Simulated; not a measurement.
# Sr2CuO2F2, PBE with spin-orbit coupling: a self-consistent calculation at fixed positions

Program: an electronic-structure code (development build), plane waves with its own PAW datasets. The cell is a known structure type with other elements put in, then strained and with its atoms displaced. It was generated, and needn't be a real material.

## Input

Lengths are in Å, energies in eV and positions fractional. Keys for the starting density, mixing and convergence are left out.

```yaml
crystal:
  lattice:
    - [0.048565, 3.591714, -0.00491]
    - [3.564923, 0.048565, -0.031595]
    - [1.868813, 1.829785, -7.075456]
  atoms:
    - { symbol: Sr, position: [0.396645, 0.381325, 0.21598] }
    - { symbol: Sr, position: [0.588259, 0.605382, 0.800594] }
    - { symbol: Cu, position: [0.992945, 0.00804, 0.998576], spin: 1, spin_axis: [0.24774, 0.24257, -0.93797] }
    - { symbol: O, position: [0.489176, 0.005476, 0.001531] }
    - { symbol: O, position: [0.997474, 0.519488, 0.986509] }
    - { symbol: F, position: [0.18076, 0.177934, 0.63601] }
    - { symbol: F, position: [0.825471, 0.803619, 0.359002] }
kpoints:
  mp_grid: { grid: [5, 5, 3], shift: [0.5, 0.0, 0.5] }
magnetization:
  noncollinear: true
  spin_orbit: true
scf:
  occupations: { method: cold, width: 0.1149 }
hamiltonian:
  pseudopotentials: { kind: paw_fr }
  xc: pbe
basis:
  ecutwfc: 420
```

## Result

- Free energy: -16471.3466 eV per cell, -2353.0495 eV per atom (its zero depends on the PAW datasets)
- Energy extrapolated to zero smearing: -16471.3469 eV per cell
- Valence electrons: 65
- k-points at the start of the run: 75
- Spin: spinor wavefunctions
- Total spin moment of the cell: about (0.0, 0.0, -0.1) μB

Electrons near each atom are the smooth valence density's integral over a sphere (radii in Å: Sr 1.40, Cu 1.40, O 0.95, F 0.96). The spheres may overlap, only waves up to 11 Å⁻¹ are summed, and the values aren't ionic charges. The spin moments are the program's own, under a smooth weight round each atom that overlaps its neighbours', so an atom can show some of a neighbour's spin and they needn't add up to the total.

| Atom | Electrons | Spin moment (x, y, z), μB |
|---|---|---|
| Sr 1 | 8.27 | 0.00, 0.00, 0.00 |
| Sr 2 | 8.43 | 0.00, 0.00, 0.00 |
| Cu 3 | 20.55 | 0.01, 0.01, -0.04 |
| O 4 | 5.93 | 0.00, 0.00, -0.01 |
| O 5 | 5.94 | 0.00, 0.00, -0.01 |
| F 6 | 6.67 | 0.00, 0.00, 0.00 |
| F 7 | 6.67 | 0.00, 0.00, 0.00 |

Long-wave Fourier components of the smooth valence density, as its integral over the cell times exp(-iG·r), in electrons:

| h k l | d, Å | Re | Im |
|---|---|---|---|
| 0 0 1 | 7.056 | 25.0 | 0.27 |
| 0 0 2 | 3.528 | 13.8 | 1.92 |
| 1 0 1 | 3.482 | 11.7 | 1.04 |
| 1 0 0 | 3.478 | 11.5 | -0.11 |
| 0 1 1 | 3.470 | 11.7 | -0.20 |
| 0 1 0 | 3.441 | 11.5 | -0.41 |
| 0 1 2 | 2.865 | 6.53 | -2.08 |
| 1 0 2 | 2.857 | 7.39 | 1.13 |
| 1 0 -1 | 2.851 | 6.53 | 0.54 |
| 0 1 -1 | 2.817 | 7.56 | -0.10 |
| 1 1 1 | 2.564 | 22.9 | 0.85 |
| 1 -1 0 | 2.496 | 22.3 | -0.42 |
| 1 1 2 | 2.421 | 1.09 | -0.59 |
| 1 1 0 | 2.399 | 0.79 | 0.11 |

This state isn't known to be the ground state.
